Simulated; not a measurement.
# AuPbTb, PBE: a self-consistent calculation at fixed positions

Program: an electronic-structure code (development build), plane waves with its own PAW datasets. The cell is strained, with displaced atoms. It was generated, and needn't be a real material.

## Input

Lengths are in Å, energies in eV and positions fractional. Keys for the starting density, mixing and convergence are left out.

```yaml
crystal:
  lattice:
    - [0.07808, 3.296227, 3.271563]
    - [3.328894, -0.072951, 3.422594]
    - [3.231007, 3.349372, 0.024935]
  atoms:
    - { symbol: Au, position: [0.255601, 0.21236, 0.2524] }
    - { symbol: Pb, position: [0.047141, 0.034164, 0.898901] }
    - { symbol: Tb, position: [0.533807, 0.495729, 0.477225] }
kpoints:
  mp_grid: { grid: [5, 5, 5], shift: [0.0, 0.5, 0.0] }
magnetization:
  spin_polarized: false
scf:
  occupations: { method: fermi_dirac }
  lower_state_search: "off"
hamiltonian:
  pseudopotentials: { kind: paw }
  xc: pbe
basis:
  ecutwfc: 420
```

## Result

- Free energy: -34995.0723 eV per cell, -11665.0241 eV per atom (its zero depends on the PAW datasets)
- Energy extrapolated to zero smearing: -34994.6536 eV per cell
- Valence electrons: 52
- k-points at the start of the run: 63
- Spin: not polarised

Electrons near each atom are the smooth valence density's integral over a sphere (radii in Å: Au 1.40, Pb 1.40, Tb 1.40). The spheres may overlap, only waves up to 11 Å⁻¹ are summed, and the values aren't ionic charges.

| Atom | Electrons |
|---|---|
| Au 1 | 18.19 |
| Pb 2 | 12.32 |
| Tb 3 | 17.01 |

Long-wave Fourier components of the smooth valence density, as its integral over the cell times exp(-iG·r), in electrons:

| h k l | d, Å | Re | Im |
|---|---|---|---|
| 0 1 0 | 3.946 | -1.26 | -16.2 |
| 1 1 1 | 3.835 | -7.02 | 15.5 |
| 0 0 1 | 3.791 | -6.20 | -10.4 |
| 1 0 0 | 3.713 | -4.88 | -13.5 |
| 1 0 1 | 3.357 | 7.67 | 2.52 |
| 1 1 0 | 3.329 | 7.11 | -8.91 |
| 0 1 1 | 3.237 | 7.32 | 2.65 |
| 0 1 -1 | 2.410 | 22.2 | -3.05 |
| 1 2 1 | 2.385 | 23.4 | 3.09 |
| 1 -1 0 | 2.336 | 23.0 | -5.01 |
| 1 1 2 | 2.325 | 21.8 | 6.11 |
| 2 1 1 | 2.321 | 23.0 | -1.92 |
| 1 0 -1 | 2.261 | 20.0 | -7.41 |
| 1 2 0 | 2.057 | -7.78 | 4.90 |

This state isn't known to be the ground state.
